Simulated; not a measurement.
# Tl2, PBE: a self-consistent calculation at fixed positions

Program: an electronic-structure code (development build), plane waves with its own PAW datasets. The system is an isolated atom, molecule or cluster in a periodic box.

## Input

Lengths are in Å, energies in eV and positions fractional. Keys for the starting density, mixing and convergence are left out.

```yaml
crystal:
  lattice:
    - [14.32658, 0.0, 0.0]
    - [0.0, 11.127107, 0.0]
    - [0.0, 0.0, 11.066182]
  atoms:
    - { symbol: Tl, position: [0.884963, 0.593241, 0.56485] }
    - { symbol: Tl, position: [0.085428, 0.399939, 0.701976] }
kpoints:
  mp_grid: { grid: [1, 1, 1], shift: [0.0, 0.0, 0.0] }
magnetization:
  spin_polarized: false
scf:
  occupations: { method: gaussian, width: 0.1981 }
  lower_state_search: "off"
hamiltonian:
  pseudopotentials: { kind: paw }
  xc: pbe
basis:
  ecutwfc: 420
```

## Result

- Free energy: -22885.2393 eV per cell, -11442.6196 eV per atom (its zero depends on the PAW datasets)
- Energy extrapolated to zero smearing: -22885.1365 eV per cell
- Valence electrons: 26
- k-points at the start of the run: 1
- Spin: not polarised

Electrons near each atom are the smooth valence density's integral over a sphere (radii in Å: Tl 1.40). The spheres may overlap, only waves up to 11 Å⁻¹ are summed, and the values aren't ionic charges.

| Atom | Electrons |
|---|---|
| Tl 1 | 11.14 |
| Tl 2 | 11.14 |

Long-wave Fourier components of the smooth valence density, as its integral over the cell times exp(-iG·r), in electrons:

| h k l | d, Å | Re | Im |
|---|---|---|---|
| 1 0 0 | 14.327 | 20.2 | 1.88 |
| 0 1 0 | 11.127 | -20.2 | -0.43 |
| 0 0 1 | 11.066 | -14.9 | 16.6 |
| 1 1 0 | 8.788 | -23.7 | -2.72 |
| 1 -1 0 | 8.788 | -7.73 | -0.56 |
| 1 0 1 | 8.758 | -8.50 | 7.84 |
| 1 0 -1 | 8.758 | -13.9 | -18.8 |
| 0 1 1 | 7.846 | 15.8 | -16.8 |
| 0 1 -1 | 7.846 | 7.69 | 8.92 |
| 2 0 0 | 7.163 | 6.83 | 1.29 |
| 1 1 1 | 6.882 | 15.3 | -13.5 |
| 1 1 -1 | 6.882 | 12.0 | 16.9 |
| 1 -1 1 | 6.882 | -1.52 | 1.46 |
| 1 -1 -1 | 6.882 | 9.60 | 12.3 |

This state isn't known to be the ground state.
